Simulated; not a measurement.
# Sr2In2S4O2, PBEsol: a self-consistent calculation at fixed positions

Program: an electronic-structure code (development build), plane waves with its own PAW datasets. The cell is a known structure type with other elements put in, at an estimated volume, with no exact symmetry. It was generated, and needn't be a real material.

## Input

Lengths are in Å, energies in eV and positions fractional. Keys for the starting density, mixing and convergence are left out.

```yaml
crystal:
  lattice:
    - [4.2118579, -0.00894674, 0.0172882]
    - [-0.00894977, 4.0428157, -0.02926434]
    - [0.05513045, -0.09328797, 13.59178024]
  atoms:
    - { symbol: Sr, position: [0.272137, 0.263872, 0.100766] }
    - { symbol: Sr, position: [0.711939, 0.754083, 0.917383] }
    - { symbol: In, position: [0.202187, 0.278949, 0.598232] }
    - { symbol: In, position: [0.796244, 0.75314, 0.384446] }
    - { symbol: S, position: [0.194689, 0.224857, 0.397552] }
    - { symbol: S, position: [0.721134, 0.809746, 0.587265] }
    - { symbol: S, position: [0.312352, 0.274315, 0.79516] }
    - { symbol: S, position: [0.704431, 0.798357, 0.197784] }
    - { symbol: O, position: [0.701075, 0.221635, 0.992383] }
    - { symbol: O, position: [0.280442, 0.767048, 0.989667] }
kpoints:
  mp_grid: { grid: [4, 5, 2], shift: [0.0, 0.0, 0.0] }
magnetization:
  spin_polarized: false
scf:
  occupations: { method: cold, width: 0.0903 }
  lower_state_search: "off"
hamiltonian:
  pseudopotentials: { kind: paw }
  xc: pbesol
basis:
  ecutwfc: 420
```

## Result

- Free energy: -22700.6305 eV per cell, -2270.0630 eV per atom (its zero depends on the PAW datasets)
- Energy extrapolated to zero smearing: -22700.6333 eV per cell
- Valence electrons: 82
- k-points at the start of the run: 22
- Spin: not polarised

Electrons near each atom are the smooth valence density's integral over a sphere (radii in Å: Sr 1.40, In 1.40, S 1.32, O 0.95). The spheres may overlap, only waves up to 11 Å⁻¹ are summed, and the values aren't ionic charges.

| Atom | Electrons |
|---|---|
| Sr 1 | 8.11 |
| Sr 2 | 8.45 |
| In 3 | 11.20 |
| In 4 | 11.30 |
| S 5 | 5.20 |
| S 6 | 5.13 |
| S 7 | 4.98 |
| S 8 | 5.15 |
| O 9 | 5.53 |
| O 10 | 5.53 |

Long-wave Fourier components of the smooth valence density, as its integral over the cell times exp(-iG·r), in electrons:

| h k l | d, Å | Re | Im |
|---|---|---|---|
| 0 0 1 | 13.590 | 2.21 | -1.67 |
| 0 0 2 | 6.795 | 18.5 | 1.11 |
| 0 0 3 | 4.530 | 11.9 | 3.45 |
| 1 0 0 | 4.212 | -1.52 | 0.22 |
| 0 1 0 | 4.043 | 2.20 | -0.01 |
| 1 0 1 | 4.032 | -2.78 | -1.42 |
| 1 0 -1 | 4.014 | -17.1 | 2.64 |
| 0 1 -1 | 3.890 | -6.42 | 2.97 |
| 0 1 1 | 3.860 | 8.24 | -0.73 |
| 1 0 2 | 3.593 | -16.4 | 0.92 |
| 1 0 -2 | 3.567 | 15.8 | -1.02 |
| 0 1 -2 | 3.496 | 18.1 | -0.77 |
| 0 1 2 | 3.453 | -15.7 | 1.03 |
| 0 0 4 | 3.398 | -14.2 | 0.06 |

This state isn't known to be the ground state.
